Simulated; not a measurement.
# LaO6Ba2Ru, PBE0: a self-consistent calculation at fixed positions

Program: an electronic-structure code (development build), plane waves with its own PAW datasets. The cell is strained, with displaced atoms. It was generated, and needn't be a real material.

## Input

Lengths are in Å, energies in eV and positions fractional. Keys for the starting density, mixing and convergence are left out.

```yaml
crystal:
  lattice:
    - [2.979987, 3.088978, 4.196302]
    - [2.886236, -2.9663, 4.191876]
    - [5.974498, 0.096431, -0.042302]
  atoms:
    - { symbol: La, position: [0.507102, 0.489792, 0.008342] }
    - { symbol: O, position: [0.203549, 0.748036, 0.295488] }
    - { symbol: O, position: [0.794567, 0.247442, 0.699902] }
    - { symbol: O, position: [0.798647, 0.24216, 0.242721] }
    - { symbol: O, position: [0.197657, 0.748307, 0.762101] }
    - { symbol: Ba, position: [0.753457, 0.742012, 0.256721] }
    - { symbol: Ba, position: [0.267319, 0.248696, 0.732202] }
    - { symbol: Ru, position: [0.995043, 0.997157, 0.501945] }
    - { symbol: O, position: [0.266755, 0.185702, 0.280905] }
    - { symbol: O, position: [0.745699, 0.802536, 0.725952] }
kpoints:
  mp_grid: { grid: [2, 2, 2], shift: [0, 0, 0] }
magnetization:
  spin_polarized: false
scf:
  occupations: { method: fermi_dirac }
hamiltonian:
  pseudopotentials: { kind: paw }
  xc: pbe0
basis:
  ecutwfc: 420
```

## Result

The hybrid ran on the mesh above. Its free energy and density were then corrected to a 4×4×4 mesh, by adding the change that a PBE run showed between the two meshes.

- Free energy: -27450.9658 eV per cell, -2745.0966 eV per atom (its zero depends on the PAW datasets)
- Valence electrons: 83
- k-points at the start of the run: 8
- Spin: not polarised

Electrons near each atom are the smooth valence density's integral over a sphere (radii in Å: La 1.40, O 0.95, Ba 1.40, Ru 1.40). The spheres may overlap, only waves up to 11 Å⁻¹ are summed, and the values aren't ionic charges.

| Atom | Electrons |
|---|---|
| La 1 | 8.45 |
| O 2 | 5.74 |
| O 3 | 5.75 |
| O 4 | 5.71 |
| O 5 | 5.67 |
| Ba 6 | 7.34 |
| Ba 7 | 7.34 |
| Ru 8 | 16.06 |
| O 9 | 5.72 |
| O 10 | 5.75 |

Long-wave Fourier components of the smooth valence density, as the integral over the cell of the density times exp(-iG·r), in electrons:

| h k l | d, Å | Re | Im |
|---|---|---|---|
| 1 0 0 | 4.927 | 10.8 | 0.80 |
| 0 0 1 | 4.919 | -11.0 | -0.29 |
| 0 1 0 | 4.907 | 9.44 | -0.08 |
| 1 1 1 | 4.827 | -9.50 | -0.70 |
| 1 0 1 | 4.320 | -17.8 | 0.44 |
| 1 1 0 | 4.215 | 17.4 | 1.76 |
| 0 1 1 | 4.185 | -18.1 | 0.53 |
| 0 1 -1 | 3.034 | -12.2 | 0.15 |
| 1 -1 0 | 3.026 | 11.3 | -1.39 |
| 2 1 1 | 3.000 | -12.2 | -0.50 |
| 1 0 -1 | 2.995 | -11.9 | -0.21 |
| 1 1 2 | 2.986 | 11.5 | -0.83 |
| 1 2 1 | 2.945 | -11.7 | -0.76 |
| 1 -1 1 | 2.605 | -7.65 | -0.12 |

This state isn't known to be the ground state.
